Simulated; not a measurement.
# PtCl2, r2SCAN: a self-consistent calculation at fixed positions

Program: an electronic-structure code (development build), plane waves with its own PAW datasets. The system is an isolated atom, molecule or cluster in a periodic box.

## Input

Lengths are in Å, energies in eV and positions fractional. Keys for the starting density, mixing and convergence are left out.

```yaml
crystal:
  lattice:
    - [11.221319, 0.0, 0.0]
    - [0.0, 10.178458, 0.0]
    - [0.0, 0.0, 13.66427]
  atoms:
    - { symbol: Pt, position: [0.563210117, 0.518457618, 0.49343066] }
    - { symbol: Cl, position: [0.436789883, 0.49313189, 0.358698915] }
    - { symbol: Cl, position: [0.457842226, 0.481542382, 0.641301085] }
kpoints:
  mp_grid: { grid: [1, 1, 1], shift: [0.0, 0.0, 0.0] }
magnetization:
  spin_polarized: false
scf:
  occupations: { method: fermi_dirac }
  lower_state_search: "off"
hamiltonian:
  pseudopotentials: { kind: paw }
  xc: r2scan
basis:
  ecutwfc: 500
```

## Result

- Free energy: -14701.7879 eV per cell, -4900.5960 eV per atom (its zero depends on the PAW datasets)
- Energy extrapolated to zero smearing: -14701.7528 eV per cell
- Valence electrons: 32
- k-points at the start of the run: 1
- Spin: not polarised

Electrons near each atom are the smooth valence density's integral over a sphere (radii in Å: Pt 1.40, Cl 1.28). The spheres may overlap, only waves up to 11 Å⁻¹ are summed, and the values aren't ionic charges.

| Atom | Electrons |
|---|---|
| Pt 1 | 16.61 |
| Cl 2 | 6.11 |
| Cl 3 | 6.09 |

Long-wave Fourier components of the smooth valence density, as its integral over the cell times exp(-iG·r), in electrons:

| h k l | d, Å | Re | Im |
|---|---|---|---|
| 0 0 1 | 13.664 | -26.0 | -0.70 |
| 1 0 0 | 11.221 | -28.5 | 2.16 |
| 0 1 0 | 10.178 | -30.0 | 0.88 |
| 1 0 1 | 8.672 | 22.8 | -3.24 |
| 1 0 -1 | 8.672 | 23.5 | -4.07 |
| 0 1 1 | 8.163 | 24.9 | -0.53 |
| 0 1 -1 | 8.163 | 24.0 | -1.92 |
| 1 1 0 | 7.539 | 25.8 | -2.88 |
| 1 -1 0 | 7.539 | 27.8 | -1.34 |
| 0 0 2 | 6.832 | 13.5 | 1.31 |
| 1 1 1 | 6.601 | -21.0 | 4.14 |
| 1 1 -1 | 6.601 | -20.9 | 5.06 |
| 1 -1 1 | 6.601 | -21.9 | 2.03 |
| 1 -1 -1 | 6.601 | -23.4 | 2.80 |

This state isn't known to be the ground state.
